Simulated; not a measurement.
# O2N4H8C2, a composed functional: a self-consistent calculation at fixed positions

Program: an electronic-structure code (development build), plane waves with its own PAW datasets. The cell is strained, with displaced atoms. It was generated, and needn't be a real material.

## Input

Lengths are in Å, energies in eV and positions fractional. Keys for the starting density, mixing and convergence are left out.

```yaml
crystal:
  lattice:
    - [5.651455, 0.107507, -0.13247]
    - [0.107507, 5.807798, 0.086973]
    - [-0.111286, 0.073065, 4.682313]
  atoms:
    - { symbol: O, position: [0.998771, 0.482713, 0.594029] }
    - { symbol: O, position: [0.526485, 0.988235, 0.421322] }
    - { symbol: "N", position: [0.152288, 0.61652, 0.160132] }
    - { symbol: "N", position: [0.666628, 0.85364, 0.840319] }
    - { symbol: "N", position: [0.852412, 0.343858, 0.189482] }
    - { symbol: "N", position: [0.379047, 0.140395, 0.81399] }
    - { symbol: H, position: [0.255064, 0.741055, 0.289971] }
    - { symbol: H, position: [0.758007, 0.726503, 0.70184] }
    - { symbol: H, position: [0.729187, 0.256504, 0.255867] }
    - { symbol: H, position: [0.225292, 0.274661, 0.712478] }
    - { symbol: H, position: [0.143894, 0.647604, 0.967664] }
    - { symbol: H, position: [0.62464, 0.845809, 0.027458] }
    - { symbol: H, position: [0.85228, 0.349652, 0.966905] }
    - { symbol: H, position: [0.382743, 0.148252, 0.021993] }
    - { symbol: C, position: [0.002487, 0.512493, 0.301856] }
    - { symbol: C, position: [0.534692, 0.988248, 0.671049] }
kpoints:
  mp_grid: { grid: [3, 3, 4], shift: [0.5, 0.5, 0.0] }
magnetization:
  spin_polarized: false
scf:
  occupations: { method: fermi_dirac }
  lower_state_search: "off"
hamiltonian:
  pseudopotentials: { kind: paw }
  xc: { exchange: pbe, correlation: vwn5 }
basis:
  ecutwfc: 420
```

## Result

- Free energy: -3356.5280 eV per cell, -209.7830 eV per atom (its zero depends on the PAW datasets)
- Energy extrapolated to zero smearing: -3356.5280 eV per cell
- Valence electrons: 48
- k-points at the start of the run: 19
- Spin: not polarised

Electrons near each atom are the smooth valence density's integral over a sphere (radii in Å: O 0.95, N 1.02, H 0.66, C 1.06). The spheres may overlap, only waves up to 11 Å⁻¹ are summed, and the values aren't ionic charges.

| Atom | Electrons |
|---|---|
| O 1 | 5.82 |
| O 2 | 6.14 |
| N 3 | 5.77 |
| N 4 | 5.76 |
| N 5 | 5.58 |
| N 6 | 5.42 |
| H 7 | 0.77 |
| H 8 | 0.77 |
| H 9 | 1.10 |
| H 10 | 0.66 |
| H 11 | 1.16 |
| H 12 | 1.16 |
| H 13 | 0.92 |
| H 14 | 1.05 |
| C 15 | 5.24 |
| C 16 | 6.01 |

Long-wave Fourier components of the smooth valence density, as its integral over the cell times exp(-iG·r), in electrons:

| h k l | d, Å | Re | Im |
|---|---|---|---|
| 0 1 0 | 5.803 | -0.51 | -0.48 |
| 1 0 0 | 5.644 | -0.24 | 2.41 |
| 0 0 1 | 4.677 | -1.27 | 0.39 |
| 1 1 0 | 4.126 | -23.1 | 1.74 |
| 1 -1 0 | 3.970 | -22.5 | 3.12 |
| 0 1 1 | 3.699 | -0.85 | 8.35 |
| 1 0 -1 | 3.689 | 0.50 | 6.66 |
| 0 1 -1 | 3.586 | -0.50 | -7.23 |
| 1 0 1 | 3.519 | 0.04 | -7.66 |
| 1 1 -1 | 3.113 | 6.73 | 10.8 |
| 1 -1 -1 | 3.113 | 5.14 | -10.1 |
| 1 1 1 | 3.075 | 5.84 | -8.87 |
| 1 -1 1 | 2.947 | 6.73 | 8.17 |
| 0 2 0 | 2.901 | 7.49 | 1.29 |

This state isn't known to be the ground state.
